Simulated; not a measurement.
# Al2O6B2, a composed functional: a self-consistent calculation at fixed positions

Program: an electronic-structure code (development build), plane waves with its own PAW datasets. The cell is a crystal's, with a point defect. It was generated, and needn't be a real material.

## Input

Lengths are in Å, energies in eV and positions fractional. Keys for the starting density, mixing and convergence are left out.

```yaml
crystal:
  lattice:
    - [4.589314, -0.051406, -0.034387]
    - [-2.339176, 3.90883, 0.042934]
    - [-2.344792, 1.350585, 4.731598]
  atoms:
    - { symbol: Al, position: [0.000278, 0.98665, 0.010973] }
    - { symbol: Al, position: [0.5267, 0.522007, 0.507112] }
    - { symbol: O, position: [0.246354, 0.7553, 0.726882] }
    - { symbol: B, position: [0.725687, 0.23607, 0.25822] }
    - { symbol: O, position: [0.93582, 0.760975, 0.718024] }
    - { symbol: O, position: [0.237011, 0.419654, 0.736156] }
    - { symbol: O, position: [0.571124, 0.070379, 0.733652] }
    - { symbol: O, position: [0.07255, 0.223806, 0.248619] }
    - { symbol: B, position: [0.745692, 0.581096, 0.22736] }
    - { symbol: O, position: [0.471784, 0.929663, 0.25315] }
kpoints:
  mp_grid: { grid: [5, 5, 4], shift: [0.0, 0.5, 0.0] }
magnetization:
  spin_polarized: false
scf:
  occupations: { method: fermi_dirac }
  lower_state_search: "off"
hamiltonian:
  pseudopotentials: { kind: paw }
  xc: { exchange: { pbe: 0.16, rpbe: 0.84 }, correlation: pbesol }
basis:
  ecutwfc: 420
```

## Result

- Free energy: -4808.3107 eV per cell, -480.8311 eV per atom (its zero depends on the PAW datasets)
- Energy extrapolated to zero smearing: -4808.2360 eV per cell
- Valence electrons: 48
- k-points at the start of the run: 51
- Spin: not polarised

Electrons near each atom are the smooth valence density's integral over a sphere (radii in Å: Al 1.40, O 0.95, B 1.15). The spheres may overlap, only waves up to 11 Å⁻¹ are summed, and the values aren't ionic charges.

| Atom | Electrons |
|---|---|
| Al 1 | 3.41 |
| Al 2 | 3.81 |
| O 3 | 5.94 |
| B 4 | 4.65 |
| O 5 | 5.88 |
| O 6 | 5.77 |
| O 7 | 5.82 |
| O 8 | 5.77 |
| B 9 | 3.36 |
| O 10 | 6.06 |

Long-wave Fourier components of the smooth valence density, as the integral over the cell of the density times exp(-iG·r), in electrons:

| h k l | d, Å | Re | Im |
|---|---|---|---|
| 0 0 1 | 4.705 | -2.62 | 5.57 |
| 1 -1 -1 | 3.859 | -2.75 | 3.06 |
| 1 0 0 | 3.764 | -0.06 | -4.61 |
| 0 1 0 | 3.731 | 4.42 | 1.78 |
| 1 -1 0 | 3.445 | -5.97 | 3.22 |
| 1 0 -1 | 3.430 | -4.33 | -0.49 |
| 0 1 1 | 3.420 | -7.04 | -4.23 |
| 1 -1 -2 | 2.669 | 7.72 | -3.88 |
| 1 0 1 | 2.612 | 4.40 | 1.49 |
| 0 1 -1 | 2.595 | 6.48 | 2.19 |
| 0 0 2 | 2.353 | -22.5 | -3.89 |
| 0 1 2 | 2.297 | -1.65 | -0.71 |
| 1 0 -2 | 2.296 | 0.73 | 5.60 |
| 2 -1 -1 | 2.294 | -3.71 | -0.73 |

This state isn't known to be the ground state.
